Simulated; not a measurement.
# S6PdTa2, PBE: a self-consistent calculation at fixed positions

Program: an electronic-structure code (development build), plane waves with its own PAW datasets. The cell matches entry 4344384 of the Crystallography Open Database, at 0.996 times its volume per atom.

## Input

Lengths are in Å, energies in eV and positions fractional. Keys for the starting density, mixing and convergence are left out.

```yaml
crystal:
  lattice:
    - [0.0, 3.267318, 0.0]
    - [5.885067, -1.633659, 0.0]
    - [-1.57037, 1.633659, -8.973291]
  atoms:
    - { symbol: S, position: [0.01129, 0.78154, 0.75896] }
    - { symbol: S, position: [0.98871, 0.21846, 0.24104] }
    - { symbol: Pd, position: [0.0, 0.0, 0.0] }
    - { symbol: S, position: [0.78096, 0.68914, 0.12722] }
    - { symbol: S, position: [0.21904, 0.31086, 0.87278] }
    - { symbol: Ta, position: [0.31514, 0.92395, 0.29367] }
    - { symbol: Ta, position: [0.68486, 0.07605, 0.70633] }
    - { symbol: S, position: [0.34127, 0.22245, 0.53991] }
    - { symbol: S, position: [0.65873, 0.77755, 0.46009] }
kpoints:
  mp_grid: { grid: [6, 3, 2], shift: [0.5, 0.0, 0.0] }
magnetization:
  spin_polarized: false
scf:
  occupations: { method: fermi_dirac }
  lower_state_search: "off"
hamiltonian:
  pseudopotentials: { kind: paw }
  xc: pbe
basis:
  ecutwfc: 420
```

## Result

- Free energy: -32257.3131 eV per cell, -3584.1459 eV per atom (its zero depends on the PAW datasets)
- Energy extrapolated to zero smearing: -32257.3062 eV per cell
- Valence electrons: 80
- k-points at the start of the run: 18
- Spin: not polarised

Electrons near each atom are the smooth valence density's integral over a sphere (radii in Å: S 1.32, Pd 1.40, Ta 1.40). The spheres may overlap, only waves up to 11 Å⁻¹ are summed, and the values aren't ionic charges.

| Atom | Electrons |
|---|---|
| S 1 | 5.44 |
| S 2 | 5.44 |
| Pd 3 | 17.53 |
| S 4 | 5.46 |
| S 5 | 5.46 |
| Ta 6 | 11.30 |
| Ta 7 | 11.30 |
| S 8 | 5.44 |
| S 9 | 5.44 |

Long-wave Fourier components of the smooth valence density, as its integral over the cell times exp(-iG·r), in electrons:

| h k l | d, Å | Re | Im |
|---|---|---|---|
| 0 0 1 | 8.973 | 8.22 | 0.00 |
| 0 1 0 | 5.797 | 34.3 | 0.00 |
| 0 1 -1 | 5.304 | -1.54 | 0.00 |
| 0 1 1 | 4.527 | 14.3 | 0.00 |
| 0 0 2 | 4.487 | -2.29 | 0.00 |
| 0 1 -2 | 3.887 | 2.28 | 0.00 |
| 0 1 2 | 3.285 | -0.15 | 0.00 |
| 1 0 0 | 3.123 | 10.1 | 0.00 |
| 1 -1 1 | 3.123 | 10.1 | 0.00 |
| 1 0 1 | 3.073 | 10.8 | 0.00 |
| 1 -1 0 | 3.073 | 10.8 | 0.00 |
| 0 0 3 | 2.991 | 12.6 | 0.00 |
| 0 2 -1 | 2.909 | 5.04 | 0.00 |
| 0 2 0 | 2.898 | 5.88 | 0.00 |

This state isn't known to be the ground state.
